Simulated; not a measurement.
# O2NaMn, PBE: a self-consistent calculation at fixed positions

Program: an electronic-structure code (development build), plane waves with its own PAW datasets. The cell matches entry 1527918 of the Crystallography Open Database, at 1.033 times its volume per atom.

## Input

Lengths are in Å, energies in eV and positions fractional. Keys for the starting density, mixing and convergence are left out.

```yaml
crystal:
  lattice:
    - [0.0, 2.891213, 0.0]
    - [2.845722, -1.445606, 0.0]
    - [-0.575968, 1.445606, -5.373248]
  atoms:
    - { symbol: O, position: [0.278, 0.761, 0.205] }
    - { symbol: O, position: [0.722, 0.239, 0.795] }
    - { symbol: Na, position: [0.5, 0.5, 0.5] }
    - { symbol: Mn, position: [0.0, 0.0, 0.0] }
kpoints:
  mp_grid: { grid: [7, 6, 4], shift: [0.0, 0.0, 0.0] }
magnetization:
  spin_polarized: false
scf:
  occupations: { method: fermi_dirac, width: 0.0246 }
  lower_state_search: "off"
hamiltonian:
  pseudopotentials: { kind: paw }
  xc: pbe
basis:
  ecutwfc: 420
```

## Result

- Free energy: -6520.3190 eV per cell, -1630.0797 eV per atom (its zero depends on the PAW datasets)
- Energy extrapolated to zero smearing: -6520.3091 eV per cell
- Valence electrons: 36
- k-points at the start of the run: 86
- Spin: not polarised

Electrons near each atom are the smooth valence density's integral over a sphere (radii in Å: O 0.95, Na 1.40, Mn 1.40). The spheres may overlap, only waves up to 11 Å⁻¹ are summed, and the values aren't ionic charges.

| Atom | Electrons |
|---|---|
| O 1 | 5.63 |
| O 2 | 5.63 |
| Na 3 | 8.49 |
| Mn 4 | 14.86 |

Long-wave Fourier components of the smooth valence density, as its integral over the cell times exp(-iG·r), in electrons:

| h k l | d, Å | Re | Im |
|---|---|---|---|
| 0 0 1 | 5.373 | 8.19 | 0.00 |
| 0 1 0 | 2.829 | 4.02 | 0.00 |
| 0 0 2 | 2.687 | 8.89 | 0.00 |
| 0 1 -1 | 2.621 | 8.12 | 0.00 |
| 1 -1 1 | 2.532 | 1.67 | 0.00 |
| 1 0 0 | 2.532 | 1.67 | 0.00 |
| 1 0 1 | 2.477 | 7.53 | 0.00 |
| 1 -1 0 | 2.477 | 7.52 | 0.00 |
| 0 1 1 | 2.400 | 22.1 | 0.00 |
| 1 -1 2 | 2.140 | 19.5 | 0.00 |
| 1 0 -1 | 2.140 | 19.5 | 0.00 |
| 0 1 -2 | 2.061 | -1.35 | 0.00 |
| 1 0 2 | 2.044 | -0.04 | 0.00 |
| 1 -1 -1 | 2.044 | -0.04 | 0.00 |

This state isn't known to be the ground state.
